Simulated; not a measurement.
# PtF6, r2SCAN: a self-consistent calculation at fixed positions

Program: an electronic-structure code (development build), plane waves with its own PAW datasets. The cell is a crystal's, with a point defect. It was generated, and needn't be a real material.

## Input

Lengths are in Å, energies in eV and positions fractional. Keys for the starting density, mixing and convergence are left out.

```yaml
crystal:
  lattice:
    - [2.439027, 4.324164, 0.013524]
    - [-2.514904, 4.367972, 0.038545]
    - [0.002147, -2.86957, 4.562513]
  atoms:
    - { symbol: Pt, position: [0.961352, 0.046915, 0.032243] }
    - { symbol: F, position: [0.22848, 0.647454, 0.724661] }
    - { symbol: F, position: [0.862577, 0.224228, 0.6811] }
    - { symbol: F, position: [0.59666, 0.907189, 0.746039] }
    - { symbol: F, position: [0.739243, 0.336538, 0.214598] }
    - { symbol: F, position: [0.115108, 0.727259, 0.249138] }
    - { symbol: F, position: [0.368288, 0.09585, 0.268415] }
kpoints:
  mp_grid: { grid: [5, 4, 4], shift: [0.0, 0.5, 0.0] }
magnetization:
  spin_polarized: false
scf:
  occupations: { method: cold, width: 0.0359 }
  lower_state_search: "off"
hamiltonian:
  pseudopotentials: { kind: paw }
  xc: r2scan
basis:
  ecutwfc: 500
```

## Result

- Free energy: -17381.0923 eV per cell, -2483.0132 eV per atom (its zero depends on the PAW datasets)
- Energy extrapolated to zero smearing: -17381.0921 eV per cell
- Valence electrons: 60
- k-points at the start of the run: 40
- Spin: not polarised

Electrons near each atom are the smooth valence density's integral over a sphere (radii in Å: Pt 1.40, F 0.96). The spheres may overlap, only waves up to 11 Å⁻¹ are summed, and the values aren't ionic charges.

| Atom | Electrons |
|---|---|
| Pt 1 | 18.26 |
| F 2 | 6.53 |
| F 3 | 6.51 |
| F 4 | 6.59 |
| F 5 | 7.12 |
| F 6 | 6.55 |
| F 7 | 6.63 |

Long-wave Fourier components of the smooth valence density, as the integral over the cell of the density times exp(-iG·r), in electrons:

| h k l | d, Å | Re | Im |
|---|---|---|---|
| 0 0 1 | 4.580 | 10.3 | -2.97 |
| 0 1 0 | 4.152 | 16.0 | -4.06 |
| 1 1 -1 | 4.129 | 12.4 | 1.86 |
| 1 0 0 | 4.076 | 12.4 | 2.60 |
| 1 1 0 | 3.692 | 18.1 | 1.58 |
| 0 1 -1 | 3.643 | 15.7 | -1.37 |
| 1 0 -1 | 3.632 | 13.9 | 6.55 |
| 0 1 1 | 2.712 | 3.04 | -2.75 |
| 1 1 -2 | 2.679 | 7.10 | 7.69 |
| 1 0 1 | 2.673 | 4.75 | 0.45 |
| 1 2 -1 | 2.520 | 2.58 | -2.58 |
| 2 1 -1 | 2.482 | -8.46 | 0.80 |
| 1 -1 0 | 2.477 | -9.73 | 4.30 |
| 1 1 1 | 2.335 | 6.73 | -1.77 |

This state isn't known to be the ground state.
